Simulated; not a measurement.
# B2Co2Sm, PBE: a self-consistent calculation at fixed positions

Program: an electronic-structure code (development build), plane waves with its own PAW datasets. The cell is strained, with displaced atoms. It was generated, and needn't be a real material.

## Input

Lengths are in Å, energies in eV and positions fractional. Keys for the starting density, mixing and convergence are left out.

```yaml
crystal:
  lattice:
    - [0.036119, 3.755627, 0.040484]
    - [3.630227, 0.036119, -0.106907]
    - [1.978485, 1.840846, -5.121372]
  atoms:
    - { symbol: B, position: [0.38245, 0.380556, 0.246308] }
    - { symbol: B, position: [0.625099, 0.632975, 0.74506] }
    - { symbol: Co, position: [0.760951, 0.250906, 0.493979] }
    - { symbol: Co, position: [0.253022, 0.750951, 0.496437] }
    - { symbol: Sm, position: [0.995508, 0.001693, 0.001963] }
kpoints:
  mp_grid: { grid: [5, 5, 4], shift: [0.0, 0.0, 0.5] }
magnetization:
  spin_polarized: false
scf:
  occupations: { method: fermi_dirac }
  lower_state_search: "off"
hamiltonian:
  pseudopotentials: { kind: paw }
  xc: pbe
basis:
  ecutwfc: 420
```

## Result

- Free energy: -18805.1823 eV per cell, -3761.0365 eV per atom (its zero depends on the PAW datasets)
- Energy extrapolated to zero smearing: -18804.7681 eV per cell
- Valence electrons: 56
- k-points at the start of the run: 50
- Spin: not polarised

Electrons near each atom are the smooth valence density's integral over a sphere (radii in Å: B 1.15, Co 1.39, Sm 1.40). The spheres may overlap, only waves up to 11 Å⁻¹ are summed, and the values aren't ionic charges.

| Atom | Electrons |
|---|---|
| B 1 | 2.60 |
| B 2 | 2.58 |
| Co 3 | 16.82 |
| Co 4 | 16.81 |
| Sm 5 | 13.72 |

Long-wave Fourier components of the smooth valence density, as its integral over the cell times exp(-iG·r), in electrons:

| h k l | d, Å | Re | Im |
|---|---|---|---|
| 0 0 1 | 5.081 | -17.9 | -1.07 |
| 1 0 0 | 3.548 | 8.22 | 0.32 |
| 1 0 1 | 3.496 | 7.14 | 0.16 |
| 0 1 1 | 3.479 | 7.29 | -0.19 |
| 0 1 0 | 3.353 | 7.37 | -0.01 |
| 1 1 1 | 2.635 | -13.8 | 0.41 |
| 1 -1 0 | 2.582 | -13.7 | 1.21 |
| 0 1 2 | 2.550 | 8.97 | -0.22 |
| 1 0 -1 | 2.543 | 7.80 | 0.28 |
| 0 0 2 | 2.540 | 27.9 | 1.08 |
| 1 0 2 | 2.487 | 8.54 | 0.07 |
| 0 1 -1 | 2.406 | 8.04 | -0.08 |
| 1 1 2 | 2.365 | 28.3 | 0.18 |
| 1 -1 -1 | 2.356 | 28.2 | -1.15 |

This state isn't known to be the ground state.
